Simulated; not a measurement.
# Pt2Cu4, a composed functional: a self-consistent calculation at fixed positions

Program: an electronic-structure code (development build), plane waves with its own PAW datasets. The cell is a known structure type with other elements put in, then strained and with its atoms displaced. It was generated, and needn't be a real material.

## Input

Lengths are in Å, energies in eV and positions fractional. Keys for the starting density, mixing and convergence are left out.

```yaml
crystal:
  lattice:
    - [0.062242, -0.06796, 4.327214]
    - [2.749207, -2.829341, 2.243413]
    - [2.644784, 2.78716, -2.167112]
  atoms:
    - { symbol: Pt, position: [0.235496, 0.980857, 0.973128] }
    - { symbol: Pt, position: [0.746952, 0.013134, 0.032748] }
    - { symbol: Cu, position: [0.66595, 0.519794, 0.7878] }
    - { symbol: Cu, position: [0.179879, 0.180538, 0.498079] }
    - { symbol: Cu, position: [0.284102, 0.506011, 0.148424] }
    - { symbol: Cu, position: [0.854631, 0.798366, 0.499341] }
kpoints:
  mp_grid: { grid: [5, 5, 5], shift: [0.5, 0.0, 0.0] }
magnetization:
  spin_polarized: false
scf:
  occupations: { method: fermi_dirac }
  lower_state_search: "off"
hamiltonian:
  pseudopotentials: { kind: paw }
  xc: { exchange: slater, correlation: pbe }
basis:
  ecutwfc: 420
```

## Result

- Free energy: -50398.0006 eV per cell, -8399.6668 eV per atom (its zero depends on the PAW datasets)
- Energy extrapolated to zero smearing: -50397.9563 eV per cell
- Valence electrons: 112
- k-points at the start of the run: 63
- Spin: not polarised

Electrons near each atom are the smooth valence density's integral over a sphere (radii in Å: Pt 1.40, Cu 1.40). The spheres may overlap, only waves up to 11 Å⁻¹ are summed, and the values aren't ionic charges.

| Atom | Electrons |
|---|---|
| Pt 1 | 18.60 |
| Pt 2 | 18.64 |
| Cu 3 | 19.48 |
| Cu 4 | 19.60 |
| Cu 5 | 19.76 |
| Cu 6 | 19.69 |

Long-wave Fourier components of the smooth valence density, as its integral over the cell times exp(-iG·r), in electrons:

| h k l | d, Å | Re | Im |
|---|---|---|---|
| 0 1 0 | 3.895 | 5.78 | 3.87 |
| 0 0 1 | 3.838 | 6.94 | 1.96 |
| 1 1 -1 | 3.462 | -4.51 | 1.70 |
| 1 1 0 | 3.421 | -5.45 | 1.78 |
| 1 0 0 | 3.361 | 5.77 | -3.40 |
| 1 0 -1 | 3.328 | 1.74 | 0.66 |
| 0 1 -1 | 2.773 | -0.46 | 3.16 |
| 0 1 1 | 2.696 | -4.18 | -2.25 |
| 1 2 -1 | 2.190 | 41.8 | -3.26 |
| 2 1 -1 | 2.162 | 31.0 | -5.22 |
| 1 2 0 | 2.160 | -26.4 | -0.18 |
| 1 1 -2 | 2.146 | -39.1 | 7.60 |
| 1 0 1 | 2.120 | -31.3 | -6.90 |
| 1 1 1 | 2.116 | 41.3 | 6.15 |

This state isn't known to be the ground state.
